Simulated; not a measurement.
# YV2O8K3, r2SCAN: a self-consistent calculation at fixed positions

Program: an electronic-structure code (development build), plane waves with its own PAW datasets. The cell is strained, with displaced atoms. It was generated, and needn't be a real material.

## Input

Lengths are in Å, energies in eV and positions fractional. Keys for the starting density, mixing and convergence are left out.

```yaml
crystal:
  lattice:
    - [5.7436037, 0.01065747, -0.04018035]
    - [-2.8625722, 5.23904514, -0.00724985]
    - [-0.05205658, -0.04090063, 7.51268147]
  atoms:
    - { symbol: "Y", position: [0.00846192, 0.00586593, 0.49098996] }
    - { symbol: V, position: [0.65985178, 0.33663211, 0.75024944] }
    - { symbol: V, position: [0.33127117, 0.66902251, 0.25153406] }
    - { symbol: O, position: [0.6700376, 0.33687016, 0.95632847] }
    - { symbol: O, position: [0.32875316, 0.6634187, 0.03400074] }
    - { symbol: O, position: [0.35740251, 0.17231608, 0.67164517] }
    - { symbol: O, position: [0.82010951, 0.16869761, 0.67795522] }
    - { symbol: O, position: [0.82824792, 0.64760964, 0.67202787] }
    - { symbol: O, position: [0.16482645, 0.34736663, 0.32069767] }
    - { symbol: O, position: [0.18184167, 0.8328404, 0.32883614] }
    - { symbol: O, position: [0.64737034, 0.81944977, 0.32450431] }
    - { symbol: K, position: [0.65731011, 0.32913754, 0.29192401] }
    - { symbol: K, position: [0.33750152, 0.66659463, 0.70688658] }
    - { symbol: K, position: [0.99294253, 0.00220678, 0.00125728] }
kpoints:
  mp_grid: { grid: [4, 4, 3], shift: [0.0, 0.5, 0.0] }
magnetization:
  spin_polarized: false
scf:
  occupations: { method: fermi_dirac }
  lower_state_search: "off"
hamiltonian:
  pseudopotentials: { kind: paw }
  xc: r2scan
basis:
  ecutwfc: 500
```

## Result

- Free energy: -18887.5242 eV per cell, -1349.1089 eV per atom (its zero depends on the PAW datasets)
- Energy extrapolated to zero smearing: -18887.5242 eV per cell
- Valence electrons: 112
- k-points at the start of the run: 24
- Spin: not polarised

Electrons near each atom are the smooth valence density's integral over a sphere (radii in Å: Y 1.40, V 1.40, O 0.95, K 1.40). The spheres may overlap, only waves up to 11 Å⁻¹ are summed, and the values aren't ionic charges.

| Atom | Electrons |
|---|---|
| Y 1 | 9.09 |
| V 2 | 15.66 |
| V 3 | 15.16 |
| O 4 | 5.88 |
| O 5 | 5.75 |
| O 6 | 5.86 |
| O 7 | 5.76 |
| O 8 | 5.75 |
| O 9 | 5.75 |
| O 10 | 5.83 |
| O 11 | 5.82 |
| K 12 | 7.86 |
| K 13 | 7.87 |
| K 14 | 7.80 |

Long-wave Fourier components of the smooth valence density, as its integral over the cell times exp(-iG·r), in electrons:

| h k l | d, Å | Re | Im |
|---|---|---|---|
| 0 0 1 | 7.512 | -10.4 | -0.25 |
| 0 1 0 | 5.244 | -4.42 | -0.32 |
| 1 0 0 | 5.045 | -5.39 | -0.31 |
| 1 -1 0 | 5.030 | -4.58 | -0.37 |
| 0 1 -1 | 4.322 | -23.7 | 0.81 |
| 0 1 1 | 4.279 | 11.3 | -1.01 |
| 1 0 -1 | 4.222 | 13.1 | 1.81 |
| 1 -1 -1 | 4.193 | -23.5 | 1.22 |
| 1 -1 1 | 4.166 | 12.4 | 0.65 |
| 1 0 1 | 4.155 | -23.2 | -0.39 |
| 0 0 2 | 3.756 | -25.4 | 1.09 |
| 0 1 -2 | 3.069 | 16.2 | -0.14 |
| 0 1 2 | 3.038 | 17.8 | 0.74 |
| 1 0 -2 | 3.038 | 18.7 | -0.65 |

This state isn't known to be the ground state.
